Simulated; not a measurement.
# Cd2Bi4S8, r2SCAN: a self-consistent calculation at fixed positions

Program: an electronic-structure code (development build), plane waves with its own PAW datasets. The cell is a slab in vacuum. It was generated, and needn't be a real material.

## Input

Lengths are in Å, energies in eV and positions fractional. Keys for the starting density, mixing and convergence are left out.

```yaml
crystal:
  lattice:
    - [7.363406, 0.0, 0.0]
    - [-0.447655, 12.649384, 0.0]
    - [0.0, 0.0, 15.510972]
  atoms:
    - { symbol: Cd, position: [0.864836, 0.046243, 0.224998] }
    - { symbol: Cd, position: [0.368089, 0.549549, 0.226594] }
    - { symbol: Bi, position: [0.053803, 0.640328, 0.026629] }
    - { symbol: Bi, position: [0.808387, 0.403146, 0.16122] }
    - { symbol: Bi, position: [0.537012, 0.871194, 0.06089] }
    - { symbol: Bi, position: [0.349904, 0.160062, 0.139654] }
    - { symbol: S, position: [0.227721, 0.967304, 0.148604] }
    - { symbol: S, position: [0.69506, 0.085278, 0.064062] }
    - { symbol: S, position: [0.705748, 0.881762, 0.227527] }
    - { symbol: S, position: [0.042662, 0.218114, 0.231584] }
    - { symbol: S, position: [0.741097, 0.607567, 0.127979] }
    - { symbol: S, position: [0.127114, 0.444971, 0.069322] }
    - { symbol: S, position: [0.260515, 0.716809, 0.183472] }
    - { symbol: S, position: [0.633603, 0.323016, 0.023478] }
kpoints:
  mp_grid: { grid: [3, 2, 1], shift: [0.0, 0.5, 0.0] }
magnetization:
  spin_polarized: false
scf:
  occupations: { method: fermi_dirac }
  lower_state_search: "off"
hamiltonian:
  pseudopotentials: { kind: paw }
  xc: r2scan
basis:
  ecutwfc: 500
```

## Result

- Free energy: -73423.6885 eV per cell, -5244.5492 eV per atom (its zero depends on the PAW datasets)
- Energy extrapolated to zero smearing: -73423.5561 eV per cell
- Valence electrons: 148
- k-points at the start of the run: 3
- Spin: not polarised

Electrons near each atom are the smooth valence density's integral over a sphere (radii in Å: Cd 1.40, Bi 1.40, S 1.32). The spheres may overlap, only waves up to 11 Å⁻¹ are summed, and the values aren't ionic charges.

| Atom | Electrons |
|---|---|
| Cd 1 | 18.70 |
| Cd 2 | 18.57 |
| Bi 3 | 12.58 |
| Bi 4 | 12.61 |
| Bi 5 | 12.51 |
| Bi 6 | 12.57 |
| S 7 | 5.10 |
| S 8 | 5.04 |
| S 9 | 5.14 |
| S 10 | 5.18 |
| S 11 | 5.12 |
| S 12 | 5.13 |
| S 13 | 5.11 |
| S 14 | 5.01 |

Long-wave Fourier components of the smooth valence density, as its integral over the cell times exp(-iG·r), in electrons:

| h k l | d, Å | Re | Im |
|---|---|---|---|
| 0 0 1 | 15.511 | 78.6 | -102 |
| 0 1 0 | 12.649 | -0.77 | -0.05 |
| 0 1 1 | 9.803 | -8.75 | 0.74 |
| 0 1 -1 | 9.803 | 2.07 | 6.88 |
| 0 0 2 | 7.755 | -25.1 | -76.5 |
| 1 0 0 | 7.359 | -1.43 | 4.33 |
| 1 0 1 | 6.649 | -1.10 | 3.22 |
| 1 0 -1 | 6.649 | -5.42 | 1.80 |
| 0 1 2 | 6.612 | -9.63 | 9.59 |
| 0 1 -2 | 6.612 | -1.57 | 11.9 |
| 1 -1 0 | 6.461 | -13.0 | 23.1 |
| 0 2 0 | 6.325 | 25.6 | -18.7 |
| 1 1 0 | 6.265 | 6.94 | 9.73 |
| 1 -1 1 | 5.964 | 3.27 | -8.76 |

This state isn't known to be the ground state.
